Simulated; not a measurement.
# F3Co, HSE06: a self-consistent calculation at fixed positions

Program: an electronic-structure code (development build), plane waves with its own PAW datasets. The cell is a known structure type with other elements put in, at an estimated volume. It was generated, and needn't be a real material.

## Input

Lengths are in Å, energies in eV and positions fractional. Keys for the starting density, mixing and convergence are left out.

```yaml
crystal:
  lattice:
    - [3.768792, 0.0, 0.0]
    - [0.0, 3.768792, 0.0]
    - [0.0, 0.0, 3.768792]
  atoms:
    - { symbol: F, position: [0.5, 0.0, 0.0] }
    - { symbol: F, position: [0.0, 0.5, 0.0] }
    - { symbol: F, position: [0.0, 0.0, 0.5] }
    - { symbol: Co, position: [0.0, 0.0, 0.0], spin: 3.0 }
kpoints:
  mp_grid: { grid: [5, 5, 5], shift: [0, 0, 0] }
magnetization:
  spin_polarized: true
scf:
  occupations: { method: fermi_dirac, width: 0.0724 }
hamiltonian:
  pseudopotentials: { kind: paw }
  xc: hse06
basis:
  ecutwfc: 420
```

## Result

- Free energy: -7548.6625 eV per cell, -1887.1656 eV per atom (its zero depends on the PAW datasets)
- Energy extrapolated to zero smearing: -7548.6625 eV per cell
- Valence electrons: 38
- k-points at the start of the run: 10
- Spin: collinear
- Total spin moment of the cell: about 4.0 μB

Electrons near each atom are the smooth valence density's integral over a sphere (radii in Å: F 0.96, Co 1.39). The spheres may overlap, only waves up to 11 Å⁻¹ are summed, and the values aren't ionic charges. The spin moments are the program's own, from other spheres that don't overlap.

| Atom | Electrons | Spin moment, μB |
|---|---|---|
| F 1 | 6.80 | 0.16 |
| F 2 | 6.78 | 0.18 |
| F 3 | 6.78 | 0.18 |
| Co 4 | 17.23 | 3.27 |

Long-wave Fourier components of the smooth valence density, as the integral over the cell of the density times exp(-iG·r), in electrons:

| h k l | d, Å | Re | Im |
|---|---|---|---|
| 0 0 1 | 3.769 | 19.4 | 0.00 |
| 0 1 0 | 3.769 | 19.4 | 0.00 |
| 1 0 0 | 3.769 | 19.3 | 0.00 |
| 0 1 1 | 2.665 | 6.38 | 0.00 |
| 0 1 -1 | 2.665 | 6.22 | 0.00 |
| 1 0 1 | 2.665 | 6.26 | 0.00 |
| 1 0 -1 | 2.665 | 6.26 | 0.00 |
| 1 1 0 | 2.665 | 6.26 | 0.00 |
| 1 -1 0 | 2.665 | 6.26 | 0.00 |
| 1 1 1 | 2.176 | -2.96 | 0.00 |
| 1 1 -1 | 2.176 | -3.06 | 0.00 |
| 1 -1 1 | 2.176 | -3.06 | 0.00 |
| 1 -1 -1 | 2.176 | -2.96 | 0.00 |
| 0 0 2 | 1.884 | 20.3 | 0.00 |

This state isn't known to be the ground state. A hybrid can settle in a wrong state on a partly filled d or f shell, so these values are doubtful.
